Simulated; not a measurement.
# BiPd, PBE: a self-consistent calculation at fixed positions

Program: an electronic-structure code (development build), plane waves with its own PAW datasets. The cell is a known structure type with other elements put in, at an estimated volume. It was generated, and needn't be a real material.

## Input

Lengths are in Å, energies in eV and positions fractional. Keys for the starting density, mixing and convergence are left out.

```yaml
crystal:
  lattice:
    - [0.0, 2.95755958, 2.95755958]
    - [2.95755958, 0.0, 2.95755958]
    - [2.95755958, 2.95755958, 0.0]
  atoms:
    - { symbol: Bi, position: [0.0, 0.0, 0.0] }
    - { symbol: Pd, position: [0.5, 0.5, 0.5], spin: 1, spin_axis: [1.0, 0.0, 0.0] }
kpoints:
  mp_grid: { grid: [5, 5, 5], shift: [0.0, 0.0, 0.0] }
magnetization:
  noncollinear: true
  spin_orbit: false
  spin_spiral: { q: [0.445, 0.348, 0.335] }
scf:
  occupations: { method: fermi_dirac, width: 0.0264 }
hamiltonian:
  pseudopotentials: { kind: paw }
  xc: pbe
basis:
  ecutwfc: 420
```

## Result

- Free energy: -19369.5699 eV per cell, -9684.7850 eV per atom (its zero depends on the PAW datasets)
- Energy extrapolated to zero smearing: -19369.5688 eV per cell
- Valence electrons: 33
- k-points at the start of the run: 63
- Spin: spinor wavefunctions, with every site's spin moment under 0.01 μB

Electrons near each atom are the smooth valence density's integral over a sphere (radii in Å: Bi 1.40, Pd 1.40). The spheres may overlap, only waves up to 11 Å⁻¹ are summed, and the values aren't ionic charges.

| Atom | Electrons |
|---|---|
| Bi 1 | 12.74 |
| Pd 2 | 17.15 |

Long-wave Fourier components of the smooth valence density, as its integral over the cell times exp(-iG·r), in electrons:

| h k l | d, Å | Re | Im |
|---|---|---|---|
| 1 1 1 | 3.415 | -3.87 | 0.00 |
| 0 0 1 | 3.415 | -3.88 | 0.00 |
| 0 1 0 | 3.415 | -3.88 | 0.00 |
| 1 0 0 | 3.415 | -3.88 | 0.00 |
| 0 1 1 | 2.958 | 19.2 | 0.00 |
| 1 0 1 | 2.958 | 19.2 | 0.00 |
| 1 1 0 | 2.958 | 19.2 | 0.00 |
| 1 1 2 | 2.091 | 12.7 | 0.00 |
| 1 -1 0 | 2.091 | 12.7 | 0.00 |
| 0 1 -1 | 2.091 | 12.7 | 0.00 |
| 1 0 -1 | 2.091 | 12.7 | 0.00 |
| 1 2 1 | 2.091 | 12.7 | 0.00 |
| 2 1 1 | 2.091 | 12.7 | 0.00 |
| 0 2 1 | 1.784 | -2.65 | 0.00 |

This state isn't known to be the ground state.
